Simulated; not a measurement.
# FeGe2S3Se, revPBE with spin-orbit coupling: a self-consistent calculation at fixed positions

Program: an electronic-structure code (development build), plane waves with its own PAW datasets. The cell is a crystal's, with a point defect. It was generated, and needn't be a real material.

## Input

Lengths are in Å, energies in eV and positions fractional. Keys for the starting density, mixing and convergence are left out.

```yaml
crystal:
  lattice:
    - [3.795092, 0.00976, 0.027399]
    - [-1.889094, 3.281808, -0.020314]
    - [0.090399, -0.025201, 12.24614]
  atoms:
    - { symbol: Fe, position: [0.977416, 0.050691, 0.49728], spin: 4, spin_axis: [0.00738, -0.00206, 0.99997] }
    - { symbol: Ge, position: [0.336041, 0.692946, 0.203873] }
    - { symbol: Ge, position: [0.617788, 0.313715, 0.773794] }
    - { symbol: S, position: [0.361476, 0.692653, 0.87413] }
    - { symbol: S, position: [0.675383, 0.378838, 0.142736] }
    - { symbol: Se, position: [0.354056, 0.676459, 0.387022] }
    - { symbol: S, position: [0.63418, 0.305687, 0.620132] }
kpoints:
  mp_grid: { grid: [6, 6, 2], shift: [0.5, 0.5, 0.0] }
magnetization:
  noncollinear: true
  spin_orbit: true
scf:
  occupations: { method: cold, width: 0.0258 }
hamiltonian:
  pseudopotentials: { kind: paw_fr }
  xc: revpbe
basis:
  ecutwfc: 420
```

## Result

- Free energy: -21268.0360 eV per cell, -3038.2909 eV per atom (its zero depends on the PAW datasets)
- Energy extrapolated to zero smearing: -21268.0361 eV per cell
- Valence electrons: 78
- k-points at the start of the run: 72
- Spin: spinor wavefunctions
- Total spin moment of the cell: about (-2.2, 0.5, 3.0) μB

Electrons near each atom are the smooth valence density's integral over a sphere (radii in Å: Fe 1.40, Ge 1.40, S 1.32, Se 1.40). The spheres may overlap, only waves up to 11 Å⁻¹ are summed, and the values aren't ionic charges. The spin moments are the program's own, under a smooth weight round each atom that overlaps its neighbours', so an atom can show some of a neighbour's spin and they needn't add up to the total.

| Atom | Electrons | Spin moment (x, y, z), μB |
|---|---|---|
| Fe 1 | 15.23 | -1.70, 0.36, 2.38 |
| Ge 2 | 13.25 | -0.05, 0.01, 0.07 |
| Ge 3 | 13.43 | -0.02, 0.00, 0.02 |
| S 4 | 5.21 | -0.01, 0.00, 0.01 |
| S 5 | 5.43 | -0.04, 0.01, 0.06 |
| Se 6 | 15.26 | -0.07, 0.01, 0.10 |
| S 7 | 5.77 | -0.04, 0.01, 0.05 |

Long-wave Fourier components of the smooth valence density, as its integral over the cell times exp(-iG·r), in electrons:

| h k l | d, Å | Re | Im |
|---|---|---|---|
| 0 0 1 | 12.245 | -18.1 | -6.50 |
| 0 0 2 | 6.122 | -6.45 | 6.83 |
| 0 0 3 | 4.082 | -23.1 | -10.4 |
| 1 0 0 | 3.294 | -13.2 | -6.57 |
| 0 1 0 | 3.287 | -5.62 | 4.61 |
| 1 -1 0 | 3.279 | -7.81 | 11.1 |
| 1 0 1 | 3.189 | -28.1 | 2.53 |
| 1 -1 1 | 3.179 | 11.6 | -5.85 |
| 0 1 -1 | 3.178 | -33.0 | -2.91 |
| 1 0 -1 | 3.172 | 8.80 | 1.93 |
| 0 1 1 | 3.171 | 12.6 | 2.76 |
| 1 -1 -1 | 3.156 | -30.5 | -14.5 |
| 0 0 4 | 3.061 | 4.87 | 8.38 |
| 1 0 2 | 2.914 | 29.0 | -3.57 |

This state isn't known to be the ground state.
